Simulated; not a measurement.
# BrClYb2O2, LDA +U: a self-consistent calculation at fixed positions

Program: an electronic-structure code (development build), plane waves with its own PAW datasets. The cell is a crystal's, with a point defect. It was generated, and needn't be a real material.

## Input

Lengths are in Å, energies in eV and positions fractional. Keys for the starting density, mixing and convergence are left out.

```yaml
crystal:
  lattice:
    - [3.628743, 0.013444, 0.004824]
    - [0.013444, 3.828666, 0.044004]
    - [0.010591, 0.096607, 8.194362]
  atoms:
    - { symbol: Br, position: [0.058508, 0.575096, 0.693734] }
    - { symbol: Cl, position: [0.52347, 0.968182, 0.316919] }
    - { symbol: Yb, position: [0.991653, 0.512457, 0.124272] }
    - { symbol: Yb, position: [0.500262, 0.98817, 0.886441] }
    - { symbol: O, position: [0.984641, 0.010247, 0.018432] }
    - { symbol: O, position: [0.520556, 0.504918, 0.011942] }
kpoints:
  mp_grid: { grid: [5, 5, 3], shift: [0.0, 0.5, 0.5] }
magnetization:
  spin_polarized: false
scf:
  occupations: { method: fermi_dirac }
hamiltonian:
  pseudopotentials: { kind: paw }
  xc: lda
  hubbard:
    projectors: all-electron-ortho-atomic
    sites: [{ species: Yb, l: f, u_eff: 6.98 }]
basis:
  ecutwfc: 420
```

## Result

- Free energy: -31975.5301 eV per cell, -5329.2550 eV per atom (its zero depends on the PAW datasets)
- Energy extrapolated to zero smearing: -31975.3893 eV per cell
- Valence electrons: 74
- k-points at the start of the run: 38
- Spin: not polarised

Electrons near each atom are the smooth valence density's integral over a sphere (radii in Å: Br 1.40, Cl 1.28, Yb 1.40, O 0.95). The spheres may overlap, only waves up to 11 Å⁻¹ are summed, and the values aren't ionic charges.

| Atom | Electrons |
|---|---|
| Br 1 | 6.06 |
| Cl 2 | 6.13 |
| Yb 3 | 22.68 |
| Yb 4 | 22.52 |
| O 5 | 5.79 |
| O 6 | 5.82 |

Eigenvalues of the Hubbard occupation matrices (for one spin):

- Yb 3 4f: 0.72 0.99 0.99 1.00 1.00 1.00 1.00
- Yb 4 4f: 0.77 0.99 0.99 1.00 1.00 1.00 1.00

Long-wave Fourier components of the smooth valence density, as its integral over the cell times exp(-iG·r), in electrons:

| h k l | d, Å | Re | Im |
|---|---|---|---|
| 0 0 1 | 8.193 | 39.7 | -2.24 |
| 0 0 2 | 4.096 | 6.70 | -1.34 |
| 0 1 0 | 3.828 | 0.94 | 5.48 |
| 1 0 0 | 3.629 | -0.82 | 1.36 |
| 0 1 1 | 3.499 | -0.51 | 18.0 |
| 0 1 -1 | 3.437 | 0.91 | -16.1 |
| 1 0 1 | 3.321 | 2.14 | -15.2 |
| 1 0 -1 | 3.315 | -2.73 | 19.0 |
| 0 1 2 | 2.830 | 1.97 | 33.6 |
| 0 1 -2 | 2.765 | 1.36 | -35.6 |
| 0 0 3 | 2.731 | -6.35 | -0.68 |
| 1 0 2 | 2.720 | -1.71 | -33.4 |
| 1 0 -2 | 2.713 | -1.89 | 35.9 |
| 1 1 0 | 2.643 | -26.3 | 0.21 |

This state isn't known to be the ground state.
